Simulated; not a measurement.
# BaTe2Cu2, ωPBEh: a self-consistent calculation at fixed positions

Program: an electronic-structure code (development build), plane waves with its own PAW datasets. The cell is a known structure type with other elements put in, then strained and with its atoms displaced. It was generated, and needn't be a real material.

## Input

Lengths are in Å, energies in eV and positions fractional. Keys for the starting density, mixing and convergence are left out.

```yaml
crystal:
  lattice:
    - [0.029307, 4.175075, 0.008308]
    - [4.112102, 0.029307, 0.02156]
    - [2.035521, 2.088634, -6.730262]
  atoms:
    - { symbol: Ba, position: [0.975395, 0.988372, 0.998942] }
    - { symbol: Te, position: [0.382871, 0.398913, 0.282655] }
    - { symbol: Te, position: [0.594988, 0.630871, 0.755345] }
    - { symbol: Cu, position: [0.787404, 0.273272, 0.483993] }
    - { symbol: Cu, position: [0.224506, 0.772774, 0.505337] }
kpoints:
  mp_grid: { grid: [3, 3, 2], shift: [0, 0, 0] }
magnetization:
  spin_polarized: false
scf:
  occupations: { method: methfessel_paxton, width: 0.1062 }
hamiltonian:
  pseudopotentials: { kind: paw }
  xc: wpbeh
basis:
  ecutwfc: 420
```

## Result

The hybrid ran on the mesh above. Its free energy and density were then corrected to a 5×5×3 mesh, by adding the change that a PBE run showed between the two meshes.

- Free energy: -33164.5737 eV per cell, -6632.9147 eV per atom (its zero depends on the PAW datasets)
- Valence electrons: 80
- k-points at the start of the run: 10
- Spin: not polarised

Electrons near each atom are the smooth valence density's integral over a sphere (radii in Å: Ba 1.40, Te 1.40, Cu 1.40). The spheres may overlap, only waves up to 11 Å⁻¹ are summed, and the values aren't ionic charges.

| Atom | Electrons |
|---|---|
| Ba 1 | 7.37 |
| Te 2 | 14.42 |
| Te 3 | 14.31 |
| Cu 4 | 18.63 |
| Cu 5 | 18.61 |

Long-wave Fourier components of the smooth valence density, as the integral over the cell of the density times exp(-iG·r), in electrons:

| h k l | d, Å | Re | Im |
|---|---|---|---|
| 0 0 1 | 6.745 | -30.4 | -0.84 |
| 1 0 0 | 3.993 | -6.81 | -0.70 |
| 1 0 1 | 3.984 | -11.9 | 1.48 |
| 0 1 0 | 3.945 | -12.1 | 2.02 |
| 0 1 1 | 3.922 | -10.5 | 3.56 |
| 0 0 2 | 3.372 | 14.5 | 7.00 |
| 1 0 -1 | 3.065 | 8.58 | 3.55 |
| 1 0 2 | 3.054 | 21.9 | -2.19 |
| 0 1 -1 | 3.050 | 19.3 | 0.24 |
| 0 1 2 | 3.019 | 22.4 | -5.22 |
| 1 1 1 | 2.950 | -7.50 | 2.44 |
| 1 -1 0 | 2.909 | -6.89 | 0.21 |
| 1 1 0 | 2.713 | 32.6 | -4.41 |
| 1 1 2 | 2.693 | 24.7 | -1.03 |

This state isn't known to be the ground state.
